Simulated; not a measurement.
# Ge2ThRu2, a composed functional: a self-consistent calculation at fixed positions

Program: an electronic-structure code (development build), plane waves with its own PAW datasets. The cell is a known structure type with other elements put in, then strained and with its atoms displaced. It was generated, and needn't be a real material.

## Input

Lengths are in Å, energies in eV and positions fractional. Keys for the starting density, mixing and convergence are left out.

```yaml
crystal:
  lattice:
    - [0.085103, 4.296226, -0.032099]
    - [4.25027, 0.085103, 0.089267]
    - [2.063542, 2.228114, -4.979077]
  atoms:
    - { symbol: Ge, position: [0.378562, 0.391095, 0.241114] }
    - { symbol: Ge, position: [0.630726, 0.677346, 0.75102] }
    - { symbol: Th, position: [0.013823, 0.995059, 0.988189] }
    - { symbol: Ru, position: [0.726157, 0.201208, 0.547074] }
    - { symbol: Ru, position: [0.186571, 0.77684, 0.513643] }
kpoints:
  mp_grid: { grid: [5, 5, 4], shift: [0.5, 0.5, 0.5] }
magnetization:
  spin_polarized: false
scf:
  occupations: { method: fermi_dirac }
  lower_state_search: "off"
hamiltonian:
  pseudopotentials: { kind: paw }
  xc: { exchange: rpw86, correlation: lda }
basis:
  ecutwfc: 420
```

## Result

- Free energy: -34101.4617 eV per cell, -6820.2923 eV per atom (its zero depends on the PAW datasets)
- Energy extrapolated to zero smearing: -34101.4068 eV per cell
- Valence electrons: 72
- k-points at the start of the run: 50
- Spin: not polarised

Electrons near each atom are the smooth valence density's integral over a sphere (radii in Å: Ge 1.40, Th 1.40, Ru 1.40). The spheres may overlap, only waves up to 11 Å⁻¹ are summed, and the values aren't ionic charges.

| Atom | Electrons |
|---|---|
| Ge 1 | 13.34 |
| Ge 2 | 14.10 |
| Th 3 | 8.60 |
| Ru 4 | 15.60 |
| Ru 5 | 15.50 |

Long-wave Fourier components of the smooth valence density, as the integral over the cell of the density times exp(-iG·r), in electrons:

| h k l | d, Å | Re | Im |
|---|---|---|---|
| 0 0 1 | 5.004 | -17.5 | 5.63 |
| 1 0 1 | 3.969 | -15.7 | -0.46 |
| 0 1 0 | 3.969 | -1.84 | 3.54 |
| 1 0 0 | 3.922 | -6.81 | 0.70 |
| 0 1 1 | 3.850 | -14.6 | 4.38 |
| 1 1 1 | 3.081 | 3.32 | -7.28 |
| 1 -1 0 | 2.959 | 4.89 | -0.59 |
| 0 1 -1 | 2.678 | 10.7 | -4.97 |
| 1 0 2 | 2.655 | 20.4 | -0.18 |
| 1 1 0 | 2.646 | 16.8 | 6.19 |
| 1 0 -1 | 2.614 | 14.7 | -1.28 |
| 1 1 2 | 2.602 | 22.7 | -0.99 |
| 1 -1 1 | 2.594 | 16.3 | -0.22 |
| 0 1 2 | 2.571 | 13.0 | -1.31 |

This state isn't known to be the ground state.
